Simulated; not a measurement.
# SiGa2Te4, a composed functional: a self-consistent calculation at fixed positions

Program: an electronic-structure code (development build), plane waves with its own PAW datasets. The cell is a known structure type with other elements put in, at an estimated volume. It was generated, and needn't be a real material.

## Input

Lengths are in Å, energies in eV and positions fractional. Keys for the starting density, mixing and convergence are left out.

```yaml
crystal:
  lattice:
    - [0.0, 6.051504, 0.0]
    - [6.051504, 0.0, 0.0]
    - [3.025752, 3.025752, -5.864784]
  atoms:
    - { symbol: Si, position: [0.0, 0.0, 0.0] }
    - { symbol: Ga, position: [0.75, 0.25, 0.5] }
    - { symbol: Ga, position: [0.5, 0.5, 0.0] }
    - { symbol: Te, position: [0.395, 0.405, 0.73] }
    - { symbol: Te, position: [0.595, 0.125, 0.27] }
    - { symbol: Te, position: [0.875, 0.865, 0.73] }
    - { symbol: Te, position: [0.135, 0.605, 0.27] }
kpoints:
  mp_grid: { grid: [4, 4, 3], shift: [0.0, 0.0, 0.5] }
magnetization:
  spin_polarized: false
scf:
  occupations: { method: cold, width: 0.0507 }
  lower_state_search: "off"
hamiltonian:
  pseudopotentials: { kind: paw }
  xc: { exchange: { rpw86: 0.82, rpbe: 0.18 }, correlation: vwn5 }
basis:
  ecutwfc: 420
```

## Result

- Free energy: -36683.6985 eV per cell, -5240.5284 eV per atom (its zero depends on the PAW datasets)
- Energy extrapolated to zero smearing: -36683.6982 eV per cell
- Valence electrons: 94
- k-points at the start of the run: 26
- Spin: not polarised

Electrons near each atom are the smooth valence density's integral over a sphere (radii in Å: Si 1.40, Ga 1.40, Te 1.40). The spheres may overlap, only waves up to 11 Å⁻¹ are summed, and the values aren't ionic charges.

| Atom | Electrons |
|---|---|
| Si 1 | 3.07 |
| Ga 2 | 12.23 |
| Ga 3 | 12.26 |
| Te 4 | 14.25 |
| Te 5 | 14.26 |
| Te 6 | 14.26 |
| Te 7 | 14.26 |

Long-wave Fourier components of the smooth valence density, as its integral over the cell times exp(-iG·r), in electrons:

| h k l | d, Å | Re | Im |
|---|---|---|---|
| 0 0 1 | 5.865 | -4.06 | 0.00 |
| 0 1 0 | 5.378 | -12.0 | -10.0 |
| 1 0 0 | 5.378 | -12.0 | 10.0 |
| 0 1 1 | 5.378 | -12.0 | 10.0 |
| 1 0 1 | 5.378 | -12.0 | -10.0 |
| 1 1 1 | 4.279 | 2.39 | 0.00 |
| 1 -1 0 | 4.279 | 2.39 | 0.00 |
| 1 1 0 | 3.457 | 21.0 | 41.5 |
| 1 -1 1 | 3.457 | 21.0 | 41.5 |
| 1 -1 -1 | 3.457 | 21.0 | -41.5 |
| 1 1 2 | 3.457 | 21.0 | -41.5 |
| 0 1 -1 | 3.284 | -4.98 | 10.1 |
| 1 0 -1 | 3.284 | -4.98 | -10.1 |
| 0 1 2 | 3.284 | -4.98 | -10.1 |

This state isn't known to be the ground state.
